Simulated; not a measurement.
# P2Se2Pr2, PBE: a self-consistent calculation at fixed positions

Program: an electronic-structure code (development build), plane waves with its own PAW datasets. The cell is a known structure type with other elements put in, then strained and with its atoms displaced. It was generated, and needn't be a real material.

## Input

Lengths are in Å, energies in eV and positions fractional. Keys for the starting density, mixing and convergence are left out.

```yaml
crystal:
  lattice:
    - [4.111419, -0.014765, 0.013412]
    - [-0.014765, 4.086972, 0.01006]
    - [0.023447, 0.017586, 7.138867]
  atoms:
    - { symbol: P, position: [0.8056, 0.259414, 0.995217] }
    - { symbol: P, position: [0.276531, 0.691695, 0.976245] }
    - { symbol: Se, position: [0.232786, 0.255919, 0.653179] }
    - { symbol: Se, position: [0.727202, 0.751075, 0.3547] }
    - { symbol: Pr, position: [0.223723, 0.284162, 0.254185] }
    - { symbol: Pr, position: [0.801467, 0.733271, 0.773541] }
kpoints:
  mp_grid: { grid: [5, 5, 3], shift: [0.5, 0.5, 0.5] }
magnetization:
  spin_polarized: false
scf:
  occupations: { method: fermi_dirac }
  lower_state_search: "off"
hamiltonian:
  pseudopotentials: { kind: paw }
  xc: pbe
basis:
  ecutwfc: 420
```

## Result

- Free energy: -26323.4444 eV per cell, -4387.2407 eV per atom (its zero depends on the PAW datasets)
- Energy extrapolated to zero smearing: -26323.2167 eV per cell
- Valence electrons: 68
- k-points at the start of the run: 38
- Spin: not polarised

Electrons near each atom are the smooth valence density's integral over a sphere (radii in Å: P 1.39, Se 1.40, Pr 1.40). The spheres may overlap, only waves up to 11 Å⁻¹ are summed, and the values aren't ionic charges.

| Atom | Electrons |
|---|---|
| P 1 | 4.78 |
| P 2 | 4.81 |
| Se 3 | 15.10 |
| Se 4 | 15.07 |
| Pr 5 | 10.64 |
| Pr 6 | 10.85 |

Long-wave Fourier components of the smooth valence density, as its integral over the cell times exp(-iG·r), in electrons:

| h k l | d, Å | Re | Im |
|---|---|---|---|
| 0 0 1 | 7.139 | -7.81 | 1.08 |
| 1 0 0 | 4.111 | 4.00 | -0.42 |
| 0 1 0 | 4.087 | -4.18 | 0.03 |
| 1 0 1 | 3.573 | 7.25 | 4.10 |
| 0 0 2 | 3.569 | -16.0 | 3.66 |
| 0 1 1 | 3.554 | 4.63 | 0.78 |
| 1 0 -1 | 3.553 | -5.11 | -2.80 |
| 0 1 -1 | 3.539 | -6.42 | 0.35 |
| 1 -1 0 | 2.909 | 27.8 | 4.27 |
| 1 1 0 | 2.888 | -28.4 | -1.14 |
| 1 0 2 | 2.704 | -22.0 | -0.70 |
| 0 1 2 | 2.695 | -19.8 | 1.04 |
| 1 -1 1 | 2.695 | -10.2 | -1.09 |
| 1 -1 -1 | 2.693 | -17.5 | -0.88 |

This state isn't known to be the ground state.
